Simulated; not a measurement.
# Fe2C2O6, PBE: a self-consistent calculation at fixed positions

Program: an electronic-structure code (development build), plane waves with its own PAW datasets. The cell matches entry 9015260 of the Crystallography Open Database, at 1.029 times its volume per atom.

## Input

Lengths are in Å, energies in eV and positions fractional. Keys for the starting density, mixing and convergence are left out.

```yaml
crystal:
  lattice:
    - [2.28540596, 1.31947739, 4.5671064]
    - [-2.28540596, 1.31947739, 4.5671064]
    - [0.0, -2.63895478, 4.5671064]
  atoms:
    - { symbol: Fe, position: [0.0, 0.0, 0.0], spin: 4.0 }
    - { symbol: Fe, position: [0.5, 0.5, 0.5], spin: -4.0 }
    - { symbol: C, position: [0.25, 0.25, 0.25], spin: 0.0 }
    - { symbol: C, position: [0.75, 0.75, 0.75], spin: 0.0 }
    - { symbol: O, position: [0.5288, 0.9712, 0.25], spin: 0.0 }
    - { symbol: O, position: [0.25, 0.5288, 0.9712], spin: 0.0 }
    - { symbol: O, position: [0.9712, 0.25, 0.5288], spin: 0.0 }
    - { symbol: O, position: [0.4712, 0.0288, 0.75], spin: 0.0 }
    - { symbol: O, position: [0.75, 0.4712, 0.0288], spin: 0.0 }
    - { symbol: O, position: [0.0288, 0.75, 0.4712], spin: 0.0 }
kpoints:
  mp_grid: { grid: [5, 5, 5], shift: [0.5, 0.5, 0.5] }
magnetization:
  spin_polarized: true
scf:
  occupations: { method: fermi_dirac }
hamiltonian:
  pseudopotentials: { kind: paw }
  xc: pbe
basis:
  ecutwfc: 420
```

## Result

- Free energy: -12863.1994 eV per cell, -1286.3199 eV per atom (its zero depends on the PAW datasets)
- Energy extrapolated to zero smearing: -12863.0518 eV per cell
- Valence electrons: 76
- k-points at the start of the run: 23
- Spin: collinear
- Total spin moment of the cell: about 0.0 μB

Electrons near each atom are the smooth valence density's integral over a sphere (radii in Å: Fe 1.40, C 1.06, O 0.95). The spheres may overlap, only waves up to 11 Å⁻¹ are summed, and the values aren't ionic charges. The spin moments are the program's own, from other spheres that don't overlap.

| Atom | Electrons | Spin moment, μB |
|---|---|---|
| Fe 1 | 15.99 | 3.16 |
| Fe 2 | 15.99 | -3.16 |
| C 3 | 6.14 | 0.00 |
| C 4 | 6.14 | 0.00 |
| O 5 | 6.05 | 0.00 |
| O 6 | 6.05 | 0.00 |
| O 7 | 6.05 | 0.00 |
| O 8 | 6.05 | 0.00 |
| O 9 | 6.05 | 0.00 |
| O 10 | 6.05 | 0.00 |

Long-wave Fourier components of the smooth valence density, as its integral over the cell times exp(-iG·r), in electrons:

| h k l | d, Å | Re | Im |
|---|---|---|---|
| 0 1 1 | 3.427 | 13.5 | 0.00 |
| 1 0 1 | 3.427 | 13.5 | 0.00 |
| 1 1 0 | 3.427 | 13.5 | 0.00 |
| 1 1 2 | 2.590 | 29.3 | 0.00 |
| 1 2 1 | 2.590 | 29.3 | 0.00 |
| 2 1 1 | 2.590 | 29.3 | 0.00 |
| 1 -1 0 | 2.285 | 12.5 | 0.00 |
| 0 1 -1 | 2.285 | 12.5 | 0.00 |
| 1 0 -1 | 2.285 | 12.5 | 0.00 |
| 2 2 2 | 2.284 | -5.19 | 0.00 |
| 0 1 2 | 2.044 | -14.6 | 0.00 |
| 0 2 1 | 2.044 | 14.6 | 0.00 |
| 1 0 2 | 2.044 | 14.6 | 0.00 |
| 2 0 1 | 2.044 | -14.6 | 0.00 |

This state isn't known to be the ground state.
